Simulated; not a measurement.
# Er2Pr, a composed functional: a self-consistent calculation at fixed positions

Program: an electronic-structure code (development build), plane waves with its own PAW datasets. The cell is a known structure type with other elements put in, at an estimated volume. It was generated, and needn't be a real material.

## Input

Lengths are in Å, energies in eV and positions fractional. Keys for the starting density, mixing and convergence are left out.

```yaml
crystal:
  lattice:
    - [4.93754422, 0.0, 0.0]
    - [-2.46877211, 4.27604251, 0.0]
    - [0.0, 0.0, 3.54083183]
  atoms:
    - { symbol: Er, position: [0.3333, 0.6667, 0.4783] }
    - { symbol: Er, position: [0.6667, 0.3333, 0.5217] }
    - { symbol: Pr, position: [0.0, 0.0, 0.0] }
kpoints:
  mp_grid: { grid: [4, 4, 5], shift: [0.0, 0.0, 0.5] }
magnetization:
  spin_polarized: false
scf:
  occupations: { method: fermi_dirac }
  lower_state_search: "off"
hamiltonian:
  pseudopotentials: { kind: paw }
  xc: { exchange: { pbe: 0.17, b88: 0.83 }, correlation: pbesol }
basis:
  ecutwfc: 420
```

## Result

- Free energy: -31218.6185 eV per cell, -10406.2062 eV per atom (its zero depends on the PAW datasets)
- Energy extrapolated to zero smearing: -31218.0653 eV per cell
- Valence electrons: 57
- k-points at the start of the run: 27
- Spin: not polarised

Electrons near each atom are the smooth valence density's integral over a sphere (radii in Å: Er 1.40, Pr 1.40). The spheres may overlap, only waves up to 11 Å⁻¹ are summed, and the values aren't ionic charges.

| Atom | Electrons |
|---|---|
| Er 1 | 20.34 |
| Er 2 | 20.34 |
| Pr 3 | 10.64 |

Long-wave Fourier components of the smooth valence density, as its integral over the cell times exp(-iG·r), in electrons:

| h k l | d, Å | Re | Im |
|---|---|---|---|
| 0 1 0 | 4.276 | -9.19 | 0.00 |
| 1 0 0 | 4.276 | -9.19 | 0.00 |
| 1 -1 0 | 4.276 | -9.20 | 0.00 |
| 0 0 1 | 3.541 | -24.9 | 0.00 |
| 0 1 1 | 2.727 | 21.5 | 0.00 |
| 0 1 -1 | 2.727 | 15.1 | 0.00 |
| 1 0 1 | 2.727 | 15.1 | 0.00 |
| 1 0 -1 | 2.727 | 21.5 | 0.00 |
| 1 -1 1 | 2.727 | 21.5 | 0.00 |
| 1 -1 -1 | 2.727 | 15.1 | 0.00 |
| 1 1 0 | 2.469 | 29.2 | 0.00 |
| 1 -2 0 | 2.469 | 29.2 | 0.00 |
| 2 -1 0 | 2.469 | 29.2 | 0.00 |
| 0 2 0 | 2.138 | -8.07 | 0.00 |

This state isn't known to be the ground state.
